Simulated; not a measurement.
# P2Au2Ca2Ag4Sc, r2SCAN: a self-consistent calculation at fixed positions

Program: an electronic-structure code (development build), plane waves with its own PAW datasets. The cell is a stack of two films. It was generated, and needn't be a real material.

## Input

Lengths are in Å, energies in eV and positions fractional. Keys for the starting density, mixing and convergence are left out.

```yaml
crystal:
  lattice:
    - [4.110527, -0.036377, 0.002507]
    - [-2.091689, 4.154718, 0.003339]
    - [0.007915, 0.014478, 12.952367]
  atoms:
    - { symbol: P, position: [0.07196, 0.648939, 0.072176] }
    - { symbol: P, position: [0.424294, 0.3358, 0.337012] }
    - { symbol: Au, position: [0.058909, 0.644735, 0.334842] }
    - { symbol: Au, position: [0.391024, 0.302585, 0.073738] }
    - { symbol: Ca, position: [0.740168, 0.990483, 0.20164] }
    - { symbol: Ca, position: [0.720249, 0.986931, 0.475211] }
    - { symbol: Ag, position: [0.320037, 0.811158, 0.923736] }
    - { symbol: Ag, position: [0.732301, 0.624875, 0.769667] }
    - { symbol: Ag, position: [0.45029, 0.044038, 0.692656] }
    - { symbol: Ag, position: [0.026856, 0.231959, 0.851797] }
    - { symbol: Sc, position: [0.111554, 0.416412, 0.61278] }
kpoints:
  mp_grid: { grid: [5, 4, 2], shift: [0.5, 0.0, 0.5] }
magnetization:
  spin_polarized: false
scf:
  occupations: { method: methfessel_paxton, width: 0.041 }
  lower_state_search: "off"
hamiltonian:
  pseudopotentials: { kind: paw }
  xc: r2scan
basis:
  ecutwfc: 500
```

## Result

- Free energy: -64046.3548 eV per cell, -5822.3959 eV per atom (its zero depends on the PAW datasets)
- Energy extrapolated to zero smearing: -64046.3548 eV per cell
- Valence electrons: 155
- k-points at the start of the run: 20
- Spin: not polarised

Electrons near each atom are the smooth valence density's integral over a sphere (radii in Å: P 1.39, Au 1.40, Ca 1.40, Ag 1.40, Sc 1.40). The spheres may overlap, only waves up to 11 Å⁻¹ are summed, and the values aren't ionic charges.

| Atom | Electrons |
|---|---|
| P 1 | 4.87 |
| P 2 | 4.62 |
| Au 3 | 18.04 |
| Au 4 | 17.95 |
| Ca 5 | 8.51 |
| Ca 6 | 8.53 |
| Ag 7 | 18.35 |
| Ag 8 | 18.19 |
| Ag 9 | 18.26 |
| Ag 10 | 18.15 |
| Sc 11 | 9.50 |

Long-wave Fourier components of the smooth valence density, as its integral over the cell times exp(-iG·r), in electrons:

| h k l | d, Å | Re | Im |
|---|---|---|---|
| 0 0 1 | 12.952 | 17.6 | 25.1 |
| 0 0 2 | 6.476 | -19.6 | 13.5 |
| 0 0 3 | 4.317 | 9.08 | -11.5 |
| 0 1 0 | 4.136 | 1.50 | 0.12 |
| 0 1 1 | 3.943 | 3.88 | 0.67 |
| 0 1 -1 | 3.938 | -5.02 | -12.4 |
| 1 -1 0 | 3.707 | -14.4 | 0.55 |
| 1 0 0 | 3.655 | -1.13 | -13.1 |
| 1 -1 1 | 3.564 | 7.71 | -2.92 |
| 1 -1 -1 | 3.564 | 14.0 | -1.17 |
| 1 0 1 | 3.520 | -9.44 | -22.4 |
| 1 0 -1 | 3.516 | -6.44 | -8.81 |
| 0 1 2 | 3.489 | -18.4 | -10.9 |
| 0 1 -2 | 3.482 | 24.4 | -1.20 |

This state isn't known to be the ground state.
